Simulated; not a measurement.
# KCd3RhP3, PBE: a self-consistent calculation at fixed positions

Program: an electronic-structure code (development build), plane waves with its own PAW datasets. The cell is a crystal's, with a point defect. It was generated, and needn't be a real material.

## Input

Lengths are in Å, energies in eV and positions fractional. Keys for the starting density, mixing and convergence are left out.

```yaml
crystal:
  lattice:
    - [4.214329, -0.056947, -0.016927]
    - [-2.156482, 3.702401, 0.01043]
    - [-2.169459, 1.259268, 11.910144]
  atoms:
    - { symbol: K, position: [0.513395, 0.532828, 0.499524] }
    - { symbol: Cd, position: [0.12206, 0.957994, 0.283845] }
    - { symbol: Cd, position: [0.927386, 0.098896, 0.745848] }
    - { symbol: Cd, position: [0.280176, 0.712066, 0.885973] }
    - { symbol: Rh, position: [0.707813, 0.288787, 0.093977] }
    - { symbol: P, position: [0.214571, 0.766349, 0.690438] }
    - { symbol: P, position: [0.740364, 0.246814, 0.297726] }
    - { symbol: P, position: [0.025862, 0.996338, 0.006366] }
kpoints:
  mp_grid: { grid: [5, 5, 2], shift: [0.0, 0.5, 0.0] }
magnetization:
  spin_polarized: false
scf:
  occupations: { method: fermi_dirac }
  lower_state_search: "off"
hamiltonian:
  pseudopotentials: { kind: paw }
  xc: pbe
basis:
  ecutwfc: 420
```

## Result

- Free energy: -34970.9253 eV per cell, -4371.3657 eV per atom (its zero depends on the PAW datasets)
- Energy extrapolated to zero smearing: -34970.8545 eV per cell
- Valence electrons: 101
- k-points at the start of the run: 26
- Spin: not polarised

Electrons near each atom are the smooth valence density's integral over a sphere (radii in Å: K 1.40, Cd 1.40, Rh 1.40, P 1.39). The spheres may overlap, only waves up to 11 Å⁻¹ are summed, and the values aren't ionic charges.

| Atom | Electrons |
|---|---|
| K 1 | 7.85 |
| Cd 2 | 18.99 |
| Cd 3 | 18.90 |
| Cd 4 | 18.85 |
| Rh 5 | 16.00 |
| P 6 | 4.70 |
| P 7 | 4.78 |
| P 8 | 4.29 |

Long-wave Fourier components of the smooth valence density, as its integral over the cell times exp(-iG·r), in electrons:

| h k l | d, Å | Re | Im |
|---|---|---|---|
| 0 0 1 | 11.901 | 16.8 | 3.64 |
| 0 0 2 | 5.950 | -20.7 | 9.45 |
| 0 0 3 | 3.967 | 0.98 | -2.49 |
| 1 -1 -1 | 3.681 | 9.90 | 4.66 |
| 0 1 0 | 3.653 | 17.3 | -0.86 |
| 1 -1 0 | 3.616 | -6.25 | -0.04 |
| 0 1 1 | 3.598 | -8.80 | -3.29 |
| 1 0 0 | 3.592 | 15.1 | -6.55 |
| 1 0 -1 | 3.546 | -3.46 | -3.43 |
| 1 -1 -2 | 3.425 | -2.15 | -1.11 |
| 0 1 -1 | 3.396 | 7.14 | 1.76 |
| 1 0 1 | 3.342 | 3.94 | 3.21 |
| 1 -1 1 | 3.274 | -52.5 | -1.98 |
| 0 1 2 | 3.267 | -52.1 | 7.89 |

This state isn't known to be the ground state.
